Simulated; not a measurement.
# Y2Os4, r2SCAN: a self-consistent calculation at fixed positions

Program: an electronic-structure code (development build), plane waves with its own PAW datasets. The cell is a known structure type with other elements put in, then strained and with its atoms displaced. It was generated, and needn't be a real material.

## Input

Lengths are in Å, energies in eV and positions fractional. Keys for the starting density, mixing and convergence are left out.

```yaml
crystal:
  lattice:
    - [0.081692, 3.768736, 3.811079]
    - [3.74552, 0.023981, 3.868789]
    - [3.77293, 3.853856, -0.003428]
  atoms:
    - { symbol: "Y", position: [0.010367, 0.996598, 0.987639] }
    - { symbol: "Y", position: [0.268066, 0.24553, 0.242266] }
    - { symbol: Os, position: [0.616978, 0.62467, 0.624767] }
    - { symbol: Os, position: [0.129574, 0.637831, 0.600787] }
    - { symbol: Os, position: [0.620441, 0.632926, 0.12577] }
    - { symbol: Os, position: [0.618999, 0.124049, 0.636694] }
kpoints:
  mp_grid: { grid: [4, 4, 4], shift: [0.0, 0.5, 0.5] }
magnetization:
  spin_polarized: false
scf:
  occupations: { method: fermi_dirac }
  lower_state_search: "off"
hamiltonian:
  pseudopotentials: { kind: paw }
  xc: r2scan
basis:
  ecutwfc: 500
```

## Result

- Free energy: -53311.6579 eV per cell, -8885.2763 eV per atom (its zero depends on the PAW datasets)
- Energy extrapolated to zero smearing: -53311.5649 eV per cell
- Valence electrons: 86
- k-points at the start of the run: 32
- Spin: not polarised

Electrons near each atom are the smooth valence density's integral over a sphere (radii in Å: Y 1.40, Os 1.40). The spheres may overlap, only waves up to 11 Å⁻¹ are summed, and the values aren't ionic charges.

| Atom | Electrons |
|---|---|
| Y 1 | 9.00 |
| Y 2 | 8.99 |
| Os 3 | 15.00 |
| Os 4 | 15.03 |
| Os 5 | 15.01 |
| Os 6 | 15.01 |

Long-wave Fourier components of the smooth valence density, as the integral over the cell of the density times exp(-iG·r), in electrons:

| h k l | d, Å | Re | Im |
|---|---|---|---|
| 0 0 1 | 4.415 | -9.97 | 9.47 |
| 1 1 1 | 4.411 | -10.0 | -8.88 |
| 0 1 0 | 4.371 | -8.28 | 11.0 |
| 1 0 0 | 4.284 | -11.7 | 7.91 |
| 1 1 0 | 3.841 | 1.11 | 0.19 |
| 1 0 1 | 3.798 | -1.45 | 0.43 |
| 0 1 1 | 3.717 | 2.16 | 0.15 |
| 0 1 -1 | 2.723 | 8.96 | -2.53 |
| 1 1 2 | 2.696 | 8.78 | 1.09 |
| 1 2 1 | 2.691 | 8.96 | -0.98 |
| 2 1 1 | 2.679 | 8.95 | -1.70 |
| 1 0 -1 | 2.652 | 8.78 | 1.05 |
| 1 -1 0 | 2.618 | 8.57 | -0.65 |
| 1 2 0 | 2.320 | 12.2 | 14.0 |

This state isn't known to be the ground state.
